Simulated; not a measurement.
# YbTl, a composed functional: a self-consistent calculation at fixed positions

Program: an electronic-structure code (development build), plane waves with its own PAW datasets. The cell is a known structure type with other elements put in, at an estimated volume. It was generated, and needn't be a real material.

## Input

Lengths are in Å, energies in eV and positions fractional. Keys for the starting density, mixing and convergence are left out.

```yaml
crystal:
  lattice:
    - [4.265105, 0.0, 0.0]
    - [0.0, 4.265105, 0.0]
    - [0.0, 0.0, 5.296426]
  atoms:
    - { symbol: Yb, position: [0.5, 0.5, 0.5] }
    - { symbol: Tl, position: [0.0, 0.0, 0.0] }
kpoints:
  mp_grid: { grid: [3, 3, 2], shift: [0, 0, 0] }
magnetization:
  spin_polarized: false
scf:
  occupations: { method: fermi_dirac }
hamiltonian:
  pseudopotentials: { kind: paw }
  xc:
    exchange: hjs_pbesol
    correlation: pbesol
    exx: { coeff: 0.18, omega: 0.237 }
basis:
  ecutwfc: 420
```

## Result

The hybrid ran on the mesh above. Its free energy and density were then corrected to a 4×4×4 mesh, by adding the change that a PBEsol run showed between the two meshes.

- Free energy: -25022.9647 eV per cell, -12511.4823 eV per atom (its zero depends on the PAW datasets)
- Valence electrons: 37
- k-points at the start of the run: 6
- Spin: not polarised

Electrons near each atom are the smooth valence density's integral over a sphere (radii in Å: Yb 1.40, Tl 1.40). The spheres may overlap, only waves up to 11 Å⁻¹ are summed, and the values aren't ionic charges.

| Atom | Electrons |
|---|---|
| Yb 1 | 21.93 |
| Tl 2 | 11.17 |

Long-wave Fourier components of the smooth valence density, as the integral over the cell of the density times exp(-iG·r), in electrons:

| h k l | d, Å | Re | Im |
|---|---|---|---|
| 0 0 1 | 5.296 | -10.3 | 0.00 |
| 0 1 0 | 4.265 | -10.0 | 0.00 |
| 1 0 0 | 4.265 | -10.0 | 0.00 |
| 0 1 1 | 3.322 | 25.0 | 0.00 |
| 0 1 -1 | 3.322 | 25.0 | 0.00 |
| 1 0 1 | 3.322 | 25.0 | 0.00 |
| 1 0 -1 | 3.322 | 25.0 | 0.00 |
| 1 1 0 | 3.016 | 23.5 | 0.00 |
| 1 -1 0 | 3.016 | 23.5 | 0.00 |
| 0 0 2 | 2.648 | 21.3 | 0.00 |
| 1 1 1 | 2.621 | -9.40 | 0.00 |
| 1 1 -1 | 2.621 | -9.40 | 0.00 |
| 1 -1 1 | 2.621 | -9.40 | 0.00 |
| 1 -1 -1 | 2.621 | -9.40 | 0.00 |

This state isn't known to be the ground state.
